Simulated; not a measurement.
# Se4TiZr, a composed functional: a self-consistent calculation at fixed positions

Program: an electronic-structure code (development build), plane waves with its own PAW datasets. The cell is strained, with displaced atoms. It was generated, and needn't be a real material.

## Input

Lengths are in Å, energies in eV and positions fractional. Keys for the starting density, mixing and convergence are left out.

```yaml
crystal:
  lattice:
    - [6.293107, -0.007234, 0.028733]
    - [-0.004351, 3.803825, -0.002511]
    - [0.029204, -0.004243, 6.371962]
  atoms:
    - { symbol: Se, position: [0.24467, 0.98508, 0.30573] }
    - { symbol: Se, position: [0.738947, 0.045921, 0.685991] }
    - { symbol: Ti, position: [0.019959, 0.043363, 0.950545], spin: 1.0 }
    - { symbol: Se, position: [0.220277, 0.533333, 0.80055] }
    - { symbol: Se, position: [0.763753, 0.567952, 0.153297] }
    - { symbol: Zr, position: [0.969233, 0.551608, 0.482321] }
kpoints:
  mp_grid: { grid: [2, 3, 2], shift: [0, 0, 0] }
magnetization:
  spin_polarized: true
scf:
  occupations: { method: fermi_dirac, width: 0.0477 }
hamiltonian:
  pseudopotentials: { kind: paw }
  xc: { preset: r2scan0, exx: 0.307 }
basis:
  ecutwfc: 500
```

## Result

The hybrid ran on the mesh above. Its free energy and density were then corrected to a 3×5×3 mesh, by adding the change that an r2SCAN run showed between the two meshes.

- Free energy: -28614.0132 eV per cell, -4769.0022 eV per atom (its zero depends on the PAW datasets)
- Valence electrons: 88
- k-points at the start of the run: 8
- Spin: collinear, with every site's spin moment under 0.01 μB

Electrons near each atom are the smooth valence density's integral over a sphere (radii in Å: Se 1.40, Ti 1.40, Zr 1.40). The spheres may overlap, only waves up to 11 Å⁻¹ are summed, and the values aren't ionic charges.

| Atom | Electrons |
|---|---|
| Se 1 | 15.04 |
| Se 2 | 15.15 |
| Ti 3 | 10.74 |
| Se 4 | 15.24 |
| Se 5 | 15.11 |
| Zr 6 | 9.94 |

Long-wave Fourier components of the smooth valence density, as its integral over the cell times exp(-iG·r), in electrons:

| h k l | d, Å | Re | Im |
|---|---|---|---|
| 0 0 1 | 6.372 | 2.26 | 3.55 |
| 1 0 0 | 6.293 | 23.2 | 0.77 |
| 1 0 1 | 4.498 | 1.25 | 2.26 |
| 1 0 -1 | 4.457 | 3.10 | -1.77 |
| 0 1 0 | 3.804 | 1.91 | 5.48 |
| 0 1 -1 | 3.268 | -11.4 | 0.22 |
| 0 1 1 | 3.264 | 1.66 | 0.63 |
| 1 -1 0 | 3.259 | -3.33 | -3.00 |
| 1 1 0 | 3.252 | -0.73 | -0.71 |
| 0 0 2 | 3.186 | -17.6 | 0.95 |
| 2 0 0 | 3.146 | -30.9 | -3.98 |
| 1 -1 1 | 2.908 | -23.9 | -6.27 |
| 1 1 1 | 2.901 | -29.1 | 2.27 |
| 1 -1 -1 | 2.894 | 51.2 | 7.82 |

This state isn't known to be the ground state.
